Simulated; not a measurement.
# NiFeO2, r2SCAN0: a self-consistent calculation at fixed positions

Program: an electronic-structure code (development build), plane waves with its own PAW datasets. The cell is a known structure type with other elements put in, then strained and with its atoms displaced. It was generated, and needn't be a real material.

## Input

Lengths are in Å, energies in eV and positions fractional. Keys for the starting density, mixing and convergence are left out.

```yaml
crystal:
  lattice:
    - [0.708291, -2.834122, 0.016267]
    - [0.049873, 1.542291, -2.592443]
    - [5.052293, 2.905507, -0.08784]
  atoms:
    - { symbol: Ni, position: [0.029137, 0.033788, 0.990862], spin: 2.0 }
    - { symbol: Fe, position: [0.550045, 0.504514, 0.508568], spin: 4.0 }
    - { symbol: O, position: [0.077367, 0.84143, 0.334222] }
    - { symbol: O, position: [0.906075, 0.149402, 0.667194] }
kpoints:
  mp_grid: { grid: [7, 7, 3], shift: [0, 0, 0] }
magnetization:
  spin_polarized: true
scf:
  occupations: { method: fermi_dirac }
hamiltonian:
  pseudopotentials: { kind: paw }
  xc: r2scan0
basis:
  ecutwfc: 500
```

## Result

- Free energy: -11462.4491 eV per cell, -2865.6123 eV per atom (its zero depends on the PAW datasets)
- Energy extrapolated to zero smearing: -11462.4487 eV per cell
- Valence electrons: 46
- k-points at the start of the run: 74
- Spin: collinear
- Total spin moment of the cell: about 6.0 μB

Electrons near each atom are the smooth valence density's integral over a sphere (radii in Å: Ni 1.38, Fe 1.40, O 0.95). The spheres may overlap, only waves up to 11 Å⁻¹ are summed, and the values aren't ionic charges. The spin moments are the program's own, from other spheres that don't overlap.

| Atom | Electrons | Spin moment, μB |
|---|---|---|
| Ni 1 | 17.81 | 1.33 |
| Fe 2 | 16.69 | 3.83 |
| O 3 | 5.90 | 0.25 |
| O 4 | 5.98 | 0.23 |

Long-wave Fourier components of the smooth valence density, as its integral over the cell times exp(-iG·r), in electrons:

| h k l | d, Å | Re | Im |
|---|---|---|---|
| 0 0 1 | 5.520 | -3.33 | 1.69 |
| 0 0 2 | 2.760 | 19.2 | 0.40 |
| 0 1 0 | 2.578 | 6.69 | -2.23 |
| 1 -1 -1 | 2.547 | 9.21 | 2.16 |
| 0 1 1 | 2.510 | 25.6 | -2.64 |
| 1 0 0 | 2.503 | 9.32 | 1.25 |
| 1 -1 0 | 2.431 | 21.9 | -2.39 |
| 1 0 -1 | 2.430 | 21.2 | -5.37 |
| 1 -1 -2 | 2.209 | 13.9 | -2.81 |
| 0 1 -1 | 2.193 | 13.0 | -3.03 |
| 1 0 1 | 2.153 | 13.4 | -4.88 |
| 0 1 2 | 2.074 | -4.22 | 0.00 |
| 1 0 -2 | 2.022 | -3.59 | -1.72 |
| 1 -1 1 | 2.001 | -2.95 | 3.59 |

This state isn't known to be the ground state. A hybrid can settle in a wrong state on a partly filled d or f shell, so these values are doubtful.
